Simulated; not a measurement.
# As2O6Ba6B2, PBE: a self-consistent calculation at fixed positions

Program: an electronic-structure code (development build), plane waves with its own PAW datasets. The cell is a slab in vacuum. It was generated, and needn't be a real material.

## Input

Lengths are in Å, energies in eV and positions fractional. Keys for the starting density, mixing and convergence are left out.

```yaml
crystal:
  lattice:
    - [13.987259, 0.0, 0.0]
    - [-0.056574, 5.628239, 0.0]
    - [0.0, 0.0, 20.50820235]
  atoms:
    - { symbol: As, position: [0.009752, 0.410234, 0.57630296] }
    - { symbol: As, position: [0.509825, 0.422636, 0.57379964] }
    - { symbol: O, position: [0.24642, 0.90054, 0.58553169] }
    - { symbol: O, position: [0.753948, 0.115902, 0.46611466] }
    - { symbol: O, position: [0.249623, 0.62596, 0.45637055] }
    - { symbol: O, position: [0.758679, 0.890299, 0.56830839] }
    - { symbol: O, position: [0.260138, 0.19559, 0.45182076] }
    - { symbol: O, position: [0.757389, 0.692865, 0.46680929] }
    - { symbol: Ba, position: [0.099007, 0.915794, 0.4990863] }
    - { symbol: Ba, position: [0.602632, 0.397462, 0.41446831] }
    - { symbol: Ba, position: [0.410616, 0.911366, 0.49709596] }
    - { symbol: Ba, position: [0.899553, 0.409187, 0.41769523] }
    - { symbol: B, position: [0.753903, 0.897544, 0.49834158] }
    - { symbol: B, position: [0.249887, 0.388166, 0.42322389] }
    - { symbol: Ba, position: [0.254037, 0.412538, 0.57110863] }
    - { symbol: Ba, position: [0.754702, 0.391859, 0.57451841] }
kpoints:
  mp_grid: { grid: [2, 3, 1], shift: [0.0, 0.5, 0.0] }
magnetization:
  spin_polarized: false
scf:
  occupations: { method: fermi_dirac }
  lower_state_search: "off"
hamiltonian:
  pseudopotentials: { kind: paw }
  xc: pbe
efield:
  axis: 3
  dipole_correction: true
basis:
  ecutwfc: 420
```

## Result

- Free energy: -49135.4429 eV per cell, -3070.9652 eV per atom (its zero depends on the PAW datasets)
- Energy extrapolated to zero smearing: -49135.2344 eV per cell
- Valence electrons: 132
- k-points at the start of the run: 4
- Spin: not polarised

Electrons near each atom are the smooth valence density's integral over a sphere (radii in Å: As 1.40, O 0.95, Ba 1.40, B 1.15). The spheres may overlap, only waves up to 11 Å⁻¹ are summed, and the values aren't ionic charges.

| Atom | Electrons |
|---|---|
| As 1 | 13.79 |
| As 2 | 13.79 |
| O 3 | 5.45 |
| O 4 | 5.79 |
| O 5 | 5.66 |
| O 6 | 5.73 |
| O 7 | 5.91 |
| O 8 | 5.86 |
| Ba 9 | 7.34 |
| Ba 10 | 7.31 |
| Ba 11 | 7.32 |
| Ba 12 | 7.32 |
| B 13 | 5.28 |
| B 14 | 4.42 |
| Ba 15 | 7.37 |
| Ba 16 | 7.34 |

Long-wave Fourier components of the smooth valence density, as its integral over the cell times exp(-iG·r), in electrons:

| h k l | d, Å | Re | Im |
|---|---|---|---|
| 0 0 1 | 20.508 | -119 | 10.6 |
| 1 0 0 | 13.987 | 0.39 | 0.56 |
| 1 0 1 | 11.555 | 3.20 | 0.71 |
| 1 0 -1 | 11.555 | -3.83 | -0.61 |
| 0 0 2 | 10.254 | 86.3 | -18.3 |
| 1 0 2 | 8.270 | -5.12 | -2.42 |
| 1 0 -2 | 8.270 | 5.29 | -0.50 |
| 2 0 0 | 6.993 | -17.6 | -1.03 |
| 0 0 3 | 6.836 | -44.1 | 20.3 |
| 2 0 1 | 6.619 | 18.4 | 5.96 |
| 2 0 -1 | 6.619 | 15.7 | -4.55 |
| 1 0 3 | 6.142 | 4.64 | 3.52 |
| 1 0 -3 | 6.142 | -4.13 | 1.99 |
| 2 0 2 | 5.778 | -18.1 | -10.3 |

This state isn't known to be the ground state.
